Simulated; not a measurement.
# RhF6O2, PBE: a self-consistent calculation at fixed positions

Program: an electronic-structure code (development build), plane waves with its own PAW datasets. The cell is strained, with displaced atoms. It was generated, and needn't be a real material.

## Input

Lengths are in Å, energies in eV and positions fractional. Keys for the starting density, mixing and convergence are left out.

```yaml
crystal:
  lattice:
    - [4.957715, -0.020289, -0.029723]
    - [1.038329, 4.798989, 0.001027]
    - [-0.003448, 0.988065, 5.01835]
  atoms:
    - { symbol: Rh, position: [0.998616, 0.991424, 0.001199] }
    - { symbol: F, position: [0.08511, 0.239425, 0.683221] }
    - { symbol: F, position: [0.912859, 0.773996, 0.317668] }
    - { symbol: O, position: [0.53471, 0.570557, 0.546504] }
    - { symbol: O, position: [0.455648, 0.414306, 0.449998] }
    - { symbol: F, position: [0.238115, 0.687582, 0.904844] }
    - { symbol: F, position: [0.765972, 0.317809, 0.093963] }
    - { symbol: F, position: [0.292386, 0.05809, 0.204427] }
    - { symbol: F, position: [0.704731, 0.956762, 0.804497] }
kpoints:
  mp_grid: { grid: [4, 4, 4], shift: [0.0, 0.5, 0.0] }
magnetization:
  spin_polarized: false
scf:
  occupations: { method: fermi_dirac }
  lower_state_search: "off"
hamiltonian:
  pseudopotentials: { kind: paw }
  xc: pbe
basis:
  ecutwfc: 420
```

## Result

- Free energy: -12374.8474 eV per cell, -1374.9830 eV per atom (its zero depends on the PAW datasets)
- Energy extrapolated to zero smearing: -12374.6254 eV per cell
- Valence electrons: 71
- k-points at the start of the run: 32
- Spin: not polarised

Electrons near each atom are the smooth valence density's integral over a sphere (radii in Å: Rh 1.40, F 0.96, O 0.95). The spheres may overlap, only waves up to 11 Å⁻¹ are summed, and the values aren't ionic charges.

| Atom | Electrons |
|---|---|
| Rh 1 | 17.27 |
| F 2 | 6.61 |
| F 3 | 6.65 |
| O 4 | 6.08 |
| O 5 | 6.08 |
| F 6 | 6.65 |
| F 7 | 6.62 |
| F 8 | 6.63 |
| F 9 | 6.67 |

Long-wave Fourier components of the smooth valence density, as its integral over the cell times exp(-iG·r), in electrons:

| h k l | d, Å | Re | Im |
|---|---|---|---|
| 0 0 1 | 5.017 | 13.3 | -0.28 |
| 1 0 0 | 4.844 | 12.3 | -0.17 |
| 0 1 0 | 4.711 | 12.9 | -0.28 |
| 0 1 1 | 3.826 | 18.7 | 0.58 |
| 1 1 0 | 3.806 | 17.6 | 1.36 |
| 1 0 -1 | 3.572 | 15.1 | 0.72 |
| 1 0 1 | 3.403 | 15.9 | 0.49 |
| 1 1 1 | 3.223 | 12.3 | 0.37 |
| 0 1 -1 | 3.143 | 17.0 | 1.22 |
| 1 -1 0 | 3.067 | 15.2 | -0.31 |
| 1 1 -1 | 2.872 | 12.7 | 0.04 |
| 1 -1 -1 | 2.822 | 11.7 | 0.89 |
| 0 0 2 | 2.508 | 4.07 | 0.49 |
| 1 -1 1 | 2.451 | -25.7 | -1.15 |

This state isn't known to be the ground state.
